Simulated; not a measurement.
# Mo2O8Cl2Fe2, PBEsol: a self-consistent calculation at fixed positions

Program: an electronic-structure code (development build), plane waves with its own PAW datasets. The cell matches entry 1530888 of the Crystallography Open Database, at 1.041 times its volume per atom.

## Input

Lengths are in Å, energies in eV and positions fractional. Keys for the starting density, mixing and convergence are left out.

```yaml
crystal:
  lattice:
    - [6.77596845, 0.0, 0.0]
    - [0.0, 6.77596845, 0.0]
    - [0.0, 0.0, 5.15802341]
  atoms:
    - { symbol: Mo, position: [0.75, 0.25, 0.0] }
    - { symbol: Mo, position: [0.25, 0.75, 0.0] }
    - { symbol: O, position: [0.25, 0.9608, 0.2067] }
    - { symbol: O, position: [0.5392, 0.25, 0.2067] }
    - { symbol: O, position: [0.25, 0.5392, 0.2067] }
    - { symbol: O, position: [0.9608, 0.25, 0.2067] }
    - { symbol: O, position: [0.75, 0.0392, 0.7933] }
    - { symbol: O, position: [0.0392, 0.75, 0.7933] }
    - { symbol: O, position: [0.75, 0.4608, 0.7933] }
    - { symbol: O, position: [0.4608, 0.75, 0.7933] }
    - { symbol: Cl, position: [0.25, 0.25, 0.7091] }
    - { symbol: Cl, position: [0.75, 0.75, 0.2909] }
    - { symbol: Fe, position: [0.25, 0.25, 0.2704] }
    - { symbol: Fe, position: [0.75, 0.75, 0.7296] }
kpoints:
  mp_grid: { grid: [3, 3, 4], shift: [0.0, 0.0, 0.0] }
magnetization:
  spin_polarized: false
scf:
  occupations: { method: cold, width: 0.0223 }
  lower_state_search: "off"
hamiltonian:
  pseudopotentials: { kind: paw }
  xc: pbesol
basis:
  ecutwfc: 420
```

## Result

- Free energy: -25298.8971 eV per cell, -1807.0641 eV per atom (its zero depends on the PAW datasets)
- Energy extrapolated to zero smearing: -25298.8975 eV per cell
- Valence electrons: 122
- k-points at the start of the run: 9
- Spin: not polarised

Electrons near each atom are the smooth valence density's integral over a sphere (radii in Å: Mo 1.40, O 0.95, Cl 1.28, Fe 1.40). The spheres may overlap, only waves up to 11 Å⁻¹ are summed, and the values aren't ionic charges.

| Atom | Electrons |
|---|---|
| Mo 1 | 14.21 |
| Mo 2 | 14.21 |
| O 3 | 5.67 |
| O 4 | 5.67 |
| O 5 | 5.67 |
| O 6 | 5.67 |
| O 7 | 5.67 |
| O 8 | 5.67 |
| O 9 | 5.67 |
| O 10 | 5.67 |
| Cl 11 | 6.14 |
| Cl 12 | 6.14 |
| Fe 13 | 15.81 |
| Fe 14 | 15.81 |

Long-wave Fourier components of the smooth valence density, as its integral over the cell times exp(-iG·r), in electrons:

| h k l | d, Å | Re | Im |
|---|---|---|---|
| 0 0 1 | 5.158 | 26.8 | 0.00 |
| 1 1 0 | 4.791 | -6.34 | 0.00 |
| 1 -1 0 | 4.791 | 6.34 | 0.00 |
| 0 1 1 | 4.104 | -31.2 | 0.00 |
| 0 1 -1 | 4.104 | 31.2 | 0.00 |
| 1 0 1 | 4.104 | -31.2 | 0.00 |
| 1 0 -1 | 4.104 | 31.2 | 0.00 |
| 1 1 1 | 3.510 | 25.0 | 0.00 |
| 1 1 -1 | 3.510 | 25.0 | 0.00 |
| 1 -1 1 | 3.510 | -25.0 | 0.00 |
| 1 -1 -1 | 3.510 | -25.0 | 0.00 |
| 0 2 0 | 3.388 | -50.7 | 0.00 |
| 2 0 0 | 3.388 | -50.7 | 0.00 |
| 0 2 1 | 2.832 | -10.2 | 0.00 |

This state isn't known to be the ground state.
